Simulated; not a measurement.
# Nb2La3N6, a composed functional: a self-consistent calculation at fixed positions

Program: an electronic-structure code (development build), plane waves with its own PAW datasets. The cell is strained, with displaced atoms. It was generated, and needn't be a real material.

## Input

Lengths are in Å, energies in eV and positions fractional. Keys for the starting density, mixing and convergence are left out.

```yaml
crystal:
  lattice:
    - [-0.168086, 4.049441, 0.016003]
    - [4.104522, -0.168086, -0.110292]
    - [2.241306, 1.901054, -9.817233]
  atoms:
    - { symbol: Nb, position: [0.379284, 0.381069, 0.204609] }
    - { symbol: Nb, position: [0.587566, 0.609949, 0.796716] }
    - { symbol: La, position: [0.991574, 0.98114, 0.000943] }
    - { symbol: La, position: [0.830699, 0.831027, 0.346087] }
    - { symbol: La, position: [0.174839, 0.17392, 0.646754] }
    - { symbol: "N", position: [0.268478, 0.313889, 0.401281] }
    - { symbol: "N", position: [0.711145, 0.705466, 0.599433] }
    - { symbol: "N", position: [0.925446, 0.388471, 0.187741] }
    - { symbol: "N", position: [0.421768, 0.948313, 0.165599] }
    - { symbol: "N", position: [0.118902, 0.548131, 0.823713] }
    - { symbol: "N", position: [0.601546, 0.123686, 0.804748] }
kpoints:
  mp_grid: { grid: [5, 5, 2], shift: [0.0, 0.5, 0.5] }
magnetization:
  spin_polarized: false
scf:
  occupations: { method: fermi_dirac, width: 0.0181 }
  lower_state_search: "off"
hamiltonian:
  pseudopotentials: { kind: paw }
  xc: { exchange: r2scan, correlation: pbe }
basis:
  ecutwfc: 500
```

## Result

- Free energy: -30242.8405 eV per cell, -2749.3491 eV per atom (its zero depends on the PAW datasets)
- Energy extrapolated to zero smearing: -30242.8387 eV per cell
- Valence electrons: 89
- k-points at the start of the run: 25
- Spin: not polarised

Electrons near each atom are the smooth valence density's integral over a sphere (radii in Å: Nb 1.40, La 1.40, N 1.02). The spheres may overlap, only waves up to 11 Å⁻¹ are summed, and the values aren't ionic charges.

| Atom | Electrons |
|---|---|
| Nb 1 | 12.28 |
| Nb 2 | 12.24 |
| La 3 | 8.25 |
| La 4 | 8.30 |
| La 5 | 8.29 |
| N 6 | 4.92 |
| N 7 | 4.90 |
| N 8 | 5.13 |
| N 9 | 5.05 |
| N 10 | 5.10 |
| N 11 | 5.06 |

Long-wave Fourier components of the smooth valence density, as its integral over the cell times exp(-iG·r), in electrons:

| h k l | d, Å | Re | Im |
|---|---|---|---|
| 0 0 1 | 9.759 | 5.39 | -0.08 |
| 0 0 2 | 4.880 | -22.3 | -0.83 |
| 0 1 1 | 4.047 | -5.52 | -1.50 |
| 0 1 0 | 3.960 | -4.48 | -2.69 |
| 1 0 0 | 3.959 | -3.87 | -1.77 |
| 1 0 1 | 3.952 | -6.33 | -2.76 |
| 0 1 2 | 3.550 | 5.99 | 0.21 |
| 1 0 -1 | 3.439 | 5.74 | 1.65 |
| 1 0 2 | 3.425 | 7.25 | 1.13 |
| 0 1 -1 | 3.381 | 7.57 | 1.18 |
| 0 0 3 | 3.253 | -9.77 | -0.59 |
| 1 -1 0 | 2.999 | 18.7 | 2.92 |
| 0 1 3 | 2.904 | 15.4 | 1.63 |
| 1 -1 -1 | 2.902 | -7.30 | -0.02 |

This state isn't known to be the ground state.
